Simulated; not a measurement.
# Re, a composed functional: a self-consistent calculation at fixed positions

Program: an electronic-structure code (development build), plane waves with its own PAW datasets. The system is an isolated atom, molecule or cluster in a periodic box.

## Input

Lengths are in Å, energies in eV and positions fractional. Keys for the starting density, mixing and convergence are left out.

```yaml
crystal:
  lattice:
    - [8.541211, 0.0, 0.0]
    - [0.0, 8.06728, 0.0]
    - [0.0, 0.0, 7.922295]
  atoms:
    - { symbol: Re, position: [0.5, 0.5, 0.5], spin: 5.0 }
kpoints:
  mp_grid: { grid: [1, 1, 1], shift: [0.0, 0.0, 0.0] }
magnetization:
  spin_polarized: true
scf:
  occupations: { method: fermi_dirac }
hamiltonian:
  pseudopotentials: { kind: paw }
  xc: { exchange: r2scan, correlation: pbesol }
basis:
  ecutwfc: 500
```

## Result

- Free energy: -10885.7326 eV per cell, -10885.7326 eV per atom (its zero depends on the PAW datasets)
- Energy extrapolated to zero smearing: -10885.7326 eV per cell
- Valence electrons: 15
- k-points at the start of the run: 1
- Spin: collinear
- Total spin moment of the cell: about 5.0 μB

Electrons near each atom are the smooth valence density's integral over a sphere (radii in Å: Re 1.40). The spheres may overlap, only waves up to 11 Å⁻¹ are summed, and the values aren't ionic charges. The spin moments are the program's own, from other spheres that don't overlap.

| Atom | Electrons | Spin moment, μB |
|---|---|---|
| Re 1 | 12.92 | 5.02 |

Long-wave Fourier components of the smooth valence density, as its integral over the cell times exp(-iG·r), in electrons:

| h k l | d, Å | Re | Im |
|---|---|---|---|
| 1 0 0 | 8.541 | -13.7 | 0.00 |
| 0 1 0 | 8.067 | -13.5 | 0.00 |
| 0 0 1 | 7.922 | -13.5 | 0.00 |
| 1 1 0 | 5.865 | 12.5 | 0.00 |
| 1 -1 0 | 5.865 | 12.5 | 0.00 |
| 1 0 1 | 5.808 | 12.4 | 0.00 |
| 1 0 -1 | 5.808 | 12.4 | 0.00 |
| 0 1 1 | 5.652 | 12.3 | 0.00 |
| 0 1 -1 | 5.652 | 12.3 | 0.00 |
| 1 1 1 | 4.714 | -11.4 | 0.00 |
| 1 1 -1 | 4.714 | -11.4 | 0.00 |
| 1 -1 1 | 4.714 | -11.4 | 0.00 |
| 1 -1 -1 | 4.714 | -11.4 | 0.00 |
| 2 0 0 | 4.271 | 10.8 | 0.00 |

This state isn't known to be the ground state.
